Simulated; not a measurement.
# F2Li2O8Rh, a composed functional: a self-consistent calculation at fixed positions

Program: an electronic-structure code (development build), plane waves with its own PAW datasets. The cell is a known structure type with other elements put in, at an estimated volume. It was generated, and needn't be a real material.

## Input

Lengths are in Å, energies in eV and positions fractional. Keys for the starting density, mixing and convergence are left out.

```yaml
crystal:
  lattice:
    - [4.867686, 0.0, 0.0]
    - [-2.388023, 5.017863, 0.0]
    - [0.149632, 2.168566, 5.370257]
  atoms:
    - { symbol: F, position: [0.2643, 0.5337, 0.6649] }
    - { symbol: F, position: [0.7357, 0.4663, 0.3351] }
    - { symbol: Li, position: [0.027, 0.072, 0.254] }
    - { symbol: Li, position: [0.973, 0.928, 0.746] }
    - { symbol: O, position: [0.9678, 0.2421, 0.9231] }
    - { symbol: O, position: [0.0322, 0.7579, 0.0769] }
    - { symbol: O, position: [0.5136, 0.7499, 0.81] }
    - { symbol: O, position: [0.4864, 0.2501, 0.19] }
    - { symbol: O, position: [0.5482, 0.7218, 0.3299] }
    - { symbol: O, position: [0.4518, 0.2782, 0.6701] }
    - { symbol: O, position: [0.0437, 0.7276, 0.543] }
    - { symbol: O, position: [0.9563, 0.2724, 0.457] }
    - { symbol: Rh, position: [0.5, 0.0, 0.0] }
kpoints:
  mp_grid: { grid: [4, 4, 4], shift: [0.0, 0.5, 0.0] }
magnetization:
  spin_polarized: false
scf:
  occupations: { method: fermi_dirac, width: 0.0136 }
  lower_state_search: "off"
hamiltonian:
  pseudopotentials: { kind: paw }
  xc:
    exchange: { pbe: { weight: 1.0, kappa: 0.906, mu: 0.1452 } }
    correlation: pbesol
basis:
  ecutwfc: 420
```

## Result

- Free energy: -12838.8263 eV per cell, -987.6020 eV per atom (its zero depends on the PAW datasets)
- Energy extrapolated to zero smearing: -12838.8215 eV per cell
- Valence electrons: 85
- k-points at the start of the run: 32
- Spin: not polarised

Electrons near each atom are the smooth valence density's integral over a sphere (radii in Å: F 0.96, Li 1.40, O 0.95, Rh 1.40). The spheres may overlap, only waves up to 11 Å⁻¹ are summed, and the values aren't ionic charges.

| Atom | Electrons |
|---|---|
| F 1 | 6.41 |
| F 2 | 6.41 |
| Li 3 | 3.56 |
| Li 4 | 3.56 |
| O 5 | 5.40 |
| O 6 | 5.40 |
| O 7 | 5.34 |
| O 8 | 5.34 |
| O 9 | 5.29 |
| O 10 | 5.29 |
| O 11 | 5.25 |
| O 12 | 5.25 |
| Rh 13 | 16.28 |

Long-wave Fourier components of the smooth valence density, as its integral over the cell times exp(-iG·r), in electrons:

| h k l | d, Å | Re | Im |
|---|---|---|---|
| 0 0 1 | 5.370 | 5.61 | 0.00 |
| 0 1 0 | 4.653 | 2.87 | 0.00 |
| 0 1 1 | 4.433 | 19.0 | 0.00 |
| 1 -1 0 | 4.313 | -10.3 | 0.00 |
| 1 0 0 | 4.311 | -9.76 | 0.00 |
| 1 0 1 | 3.736 | -0.86 | 0.00 |
| 1 -1 -1 | 3.644 | 1.19 | 0.00 |
| 1 -1 1 | 3.138 | -20.7 | 0.00 |
| 1 0 -1 | 3.081 | -19.4 | 0.00 |
| 0 1 -1 | 3.004 | 20.0 | 0.00 |
| 0 1 2 | 2.829 | 11.7 | 0.00 |
| 1 1 1 | 2.731 | -18.1 | 0.00 |
| 1 -2 -1 | 2.695 | -17.6 | 0.00 |
| 0 0 2 | 2.685 | 2.67 | 0.00 |

This state isn't known to be the ground state.
